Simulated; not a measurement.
# SrO2, PBE: a self-consistent calculation at fixed positions

Program: an electronic-structure code (development build), plane waves with its own PAW datasets. The cell is strained, with displaced atoms. It was generated, and needn't be a real material.

## Input

Lengths are in Å, energies in eV and positions fractional. Keys for the starting density, mixing and convergence are left out.

```yaml
crystal:
  lattice:
    - [-0.019126, 3.535734, 0.000831]
    - [3.519565, -0.019126, 0.01206]
    - [1.739094, 1.757537, -3.229852]
  atoms:
    - { symbol: Sr, position: [0.013468, 0.995655, 0.003942] }
    - { symbol: O, position: [0.41935, 0.401463, 0.183993] }
    - { symbol: O, position: [0.596975, 0.588013, 0.785604] }
kpoints:
  mp_grid: { grid: [6, 6, 6], shift: [0.5, 0.0, 0.5] }
magnetization:
  spin_polarized: false
scf:
  occupations: { method: cold, width: 0.0149 }
  lower_state_search: "off"
hamiltonian:
  pseudopotentials: { kind: paw }
  xc: pbe
basis:
  ecutwfc: 420
```

## Result

- Free energy: -4679.0410 eV per cell, -1559.6803 eV per atom (its zero depends on the PAW datasets)
- Energy extrapolated to zero smearing: -4679.0410 eV per cell
- Valence electrons: 22
- k-points at the start of the run: 108
- Spin: not polarised

Electrons near each atom are the smooth valence density's integral over a sphere (radii in Å: Sr 1.40, O 0.95). The spheres may overlap, only waves up to 11 Å⁻¹ are summed, and the values aren't ionic charges.

| Atom | Electrons |
|---|---|
| Sr 1 | 8.14 |
| O 2 | 6.03 |
| O 3 | 6.03 |

Long-wave Fourier components of the smooth valence density, as the integral over the cell of the density times exp(-iG·r), in electrons:

| h k l | d, Å | Re | Im |
|---|---|---|---|
| 0 0 1 | 3.236 | 7.68 | 0.12 |
| 1 0 0 | 3.103 | -2.77 | -0.02 |
| 1 0 1 | 3.102 | -2.06 | -0.84 |
| 0 1 0 | 3.101 | -2.63 | -0.12 |
| 0 1 1 | 3.083 | -2.15 | -0.90 |
| 1 -1 0 | 2.508 | 11.2 | -1.05 |
| 1 1 1 | 2.481 | 11.1 | 0.29 |
| 1 -1 1 | 1.987 | 3.85 | -0.29 |
| 1 -1 -1 | 1.978 | 4.13 | -0.54 |
| 1 1 0 | 1.974 | 4.60 | -0.17 |
| 1 1 2 | 1.964 | 3.28 | -0.04 |
| 0 1 -1 | 1.845 | 3.58 | -0.02 |
| 1 0 -1 | 1.842 | 3.38 | -0.35 |
| 1 0 2 | 1.841 | 4.16 | 0.09 |

This state isn't known to be the ground state.
